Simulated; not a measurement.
# NiAs, PBE: a self-consistent calculation at fixed positions

Program: an electronic-structure code (development build), plane waves with its own PAW datasets. The cell is a known structure type with other elements put in, then strained and with its atoms displaced. It was generated, and needn't be a real material.

## Input

Lengths are in Å, energies in eV and positions fractional. Keys for the starting density, mixing and convergence are left out.

```yaml
crystal:
  lattice:
    - [0.013887, 2.43116, 2.427629]
    - [2.485403, -0.00762, 2.449136]
    - [2.475662, 2.442925, 0.002121]
  atoms:
    - { symbol: Ni, position: [0.02042, 0.044784, 0.976377] }
    - { symbol: As, position: [0.471449, 0.556713, 0.489099] }
kpoints:
  mp_grid: { grid: [6, 6, 6], shift: [0.5, 0.0, 0.0] }
magnetization:
  spin_polarized: false
scf:
  occupations: { method: fermi_dirac }
  lower_state_search: "off"
hamiltonian:
  pseudopotentials: { kind: paw }
  xc: pbe
basis:
  ecutwfc: 420
```

## Result

- Free energy: -10695.9126 eV per cell, -5347.9563 eV per atom (its zero depends on the PAW datasets)
- Energy extrapolated to zero smearing: -10695.8972 eV per cell
- Valence electrons: 33
- k-points at the start of the run: 108
- Spin: not polarised

Electrons near each atom are the smooth valence density's integral over a sphere (radii in Å: Ni 1.38, As 1.40). The spheres may overlap, only waves up to 11 Å⁻¹ are summed, and the values aren't ionic charges.

| Atom | Electrons |
|---|---|
| Ni 1 | 17.82 |
| As 2 | 14.26 |

Long-wave Fourier components of the smooth valence density, as the integral over the cell of the density times exp(-iG·r), in electrons:

| h k l | d, Å | Re | Im |
|---|---|---|---|
| 0 1 0 | 2.845 | 3.68 | -0.30 |
| 1 1 1 | 2.833 | 3.20 | -2.39 |
| 0 0 1 | 2.830 | 3.47 | 1.31 |
| 1 0 0 | 2.811 | 3.63 | -3.44 |
| 0 1 1 | 2.474 | 20.4 | -4.07 |
| 1 0 1 | 2.441 | 20.4 | 2.33 |
| 1 1 0 | 2.437 | 19.5 | -6.34 |
| 1 2 1 | 1.744 | 13.4 | -7.54 |
| 1 1 2 | 1.739 | 15.3 | -1.29 |
| 1 -1 0 | 1.736 | 14.4 | 4.52 |
| 0 1 -1 | 1.732 | 13.9 | -6.34 |
| 1 0 -1 | 1.728 | 14.9 | -1.83 |
| 2 1 1 | 1.718 | 14.4 | -3.04 |
| 0 2 1 | 1.492 | 3.07 | -0.10 |

This state isn't known to be the ground state. Spin polarisation was switched off, and a magnetic state may lie much lower.
